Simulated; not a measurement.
# Bi2LaSi2, a composed functional: a self-consistent calculation at fixed positions

Program: an electronic-structure code (development build), plane waves with its own PAW datasets. The cell is a known structure type with other elements put in, then strained and with its atoms displaced. It was generated, and needn't be a real material.

## Input

Lengths are in Å, energies in eV and positions fractional. Keys for the starting density, mixing and convergence are left out.

```yaml
crystal:
  lattice:
    - [0.003479, 4.729978, -0.003291]
    - [4.760625, 0.003479, -0.000224]
    - [2.382316, 2.370617, -5.591557]
  atoms:
    - { symbol: Bi, position: [0.735282, 0.242151, 0.533527] }
    - { symbol: Bi, position: [0.288286, 0.719477, 0.478866] }
    - { symbol: La, position: [0.042675, 0.003796, 0.990324] }
    - { symbol: Si, position: [0.445646, 0.387305, 0.236176] }
    - { symbol: Si, position: [0.672669, 0.62664, 0.737592] }
kpoints:
  mp_grid: { grid: [3, 3, 2], shift: [0, 0, 0] }
magnetization:
  spin_polarized: false
scf:
  occupations: { method: fermi_dirac }
hamiltonian:
  pseudopotentials: { kind: paw }
  xc:
    exchange: pbe
    correlation: pbe
    exx: [{ coeff: 0.217, omega: 0.64 }, { coeff: 0.098 }]
basis:
  ecutwfc: 420
```

## Result

The hybrid ran on the mesh above. Its free energy and density were then corrected to a 4×4×3 mesh, by adding the change that a PBE run showed between the two meshes.

- Free energy: -32321.0307 eV per cell, -6464.2061 eV per atom (its zero depends on the PAW datasets)
- Valence electrons: 49
- k-points at the start of the run: 10
- Spin: not polarised

Electrons near each atom are the smooth valence density's integral over a sphere (radii in Å: Bi 1.40, La 1.40, Si 1.40). The spheres may overlap, only waves up to 11 Å⁻¹ are summed, and the values aren't ionic charges.

| Atom | Electrons |
|---|---|
| Bi 1 | 13.06 |
| Bi 2 | 13.03 |
| La 3 | 8.12 |
| Si 4 | 3.26 |
| Si 5 | 3.32 |

Long-wave Fourier components of the smooth valence density, as its integral over the cell times exp(-iG·r), in electrons:

| h k l | d, Å | Re | Im |
|---|---|---|---|
| 0 0 1 | 5.590 | -16.1 | 1.42 |
| 0 1 1 | 4.380 | 8.52 | 0.56 |
| 0 1 0 | 4.380 | 1.61 | -0.22 |
| 1 0 1 | 4.358 | 3.37 | -0.49 |
| 1 0 0 | 4.354 | -0.52 | -0.22 |
| 1 1 1 | 3.358 | -10.4 | -2.15 |
| 1 -1 0 | 3.353 | -9.61 | 1.27 |
| 0 1 2 | 2.934 | -1.04 | 0.31 |
| 0 1 -1 | 2.934 | 3.49 | -0.74 |
| 1 0 2 | 2.929 | 7.87 | -1.22 |
| 1 0 -1 | 2.925 | 9.73 | -1.92 |
| 1 1 2 | 2.880 | 18.1 | -1.02 |
| 1 1 0 | 2.877 | 18.5 | -0.44 |
| 1 -1 1 | 2.877 | 18.1 | -4.12 |

This state isn't known to be the ground state.
